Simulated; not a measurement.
# Ir2LuSi2, r2SCAN: a self-consistent calculation at fixed positions

Program: an electronic-structure code (development build), plane waves with its own PAW datasets. The cell is a known structure type with other elements put in, at an estimated volume. It was generated, and needn't be a real material.

## Input

Lengths are in Å, energies in eV and positions fractional. Keys for the starting density, mixing and convergence are left out.

```yaml
crystal:
  lattice:
    - [0.0, 4.190046, 0.0]
    - [4.190046, 0.0, 0.0]
    - [2.095023, 2.095023, -4.868435]
  atoms:
    - { symbol: Ir, position: [0.75, 0.25, 0.5] }
    - { symbol: Ir, position: [0.25, 0.75, 0.5] }
    - { symbol: Lu, position: [0.0, 0.0, 0.0] }
    - { symbol: Si, position: [0.375, 0.375, 0.25] }
    - { symbol: Si, position: [0.625, 0.625, 0.75] }
kpoints:
  mp_grid: { grid: [5, 5, 4], shift: [0.5, 0.5, 0.0] }
magnetization:
  spin_polarized: false
scf:
  occupations: { method: fermi_dirac }
  lower_state_search: "off"
hamiltonian:
  pseudopotentials: { kind: paw }
  xc: r2scan
basis:
  ecutwfc: 500
```

## Result

- Free energy: -39924.6622 eV per cell, -7984.9324 eV per atom (its zero depends on the PAW datasets)
- Energy extrapolated to zero smearing: -39924.6366 eV per cell
- Valence electrons: 67
- k-points at the start of the run: 33
- Spin: not polarised

Electrons near each atom are the smooth valence density's integral over a sphere (radii in Å: Ir 1.40, Lu 1.40, Si 1.40). The spheres may overlap, only waves up to 11 Å⁻¹ are summed, and the values aren't ionic charges.

| Atom | Electrons |
|---|---|
| Ir 1 | 16.21 |
| Ir 2 | 16.21 |
| Lu 3 | 22.73 |
| Si 4 | 3.93 |
| Si 5 | 3.93 |

Long-wave Fourier components of the smooth valence density, as the integral over the cell of the density times exp(-iG·r), in electrons:

| h k l | d, Å | Re | Im |
|---|---|---|---|
| 0 0 1 | 4.868 | -6.34 | 0.00 |
| 0 1 0 | 3.849 | 16.8 | 0.00 |
| 0 1 1 | 3.849 | 16.8 | 0.00 |
| 1 0 0 | 3.849 | 16.8 | 0.00 |
| 1 0 1 | 3.849 | 16.8 | 0.00 |
| 1 1 1 | 2.963 | -0.73 | 0.00 |
| 1 -1 0 | 2.963 | -0.73 | 0.00 |
| 0 1 2 | 2.566 | 16.3 | 0.00 |
| 0 1 -1 | 2.566 | 16.3 | 0.00 |
| 1 0 2 | 2.566 | 16.3 | 0.00 |
| 1 0 -1 | 2.566 | 16.3 | 0.00 |
| 1 1 0 | 2.531 | 31.7 | 0.00 |
| 1 1 2 | 2.531 | 31.7 | 0.00 |
| 1 -1 1 | 2.531 | 31.7 | 0.00 |

This state isn't known to be the ground state.
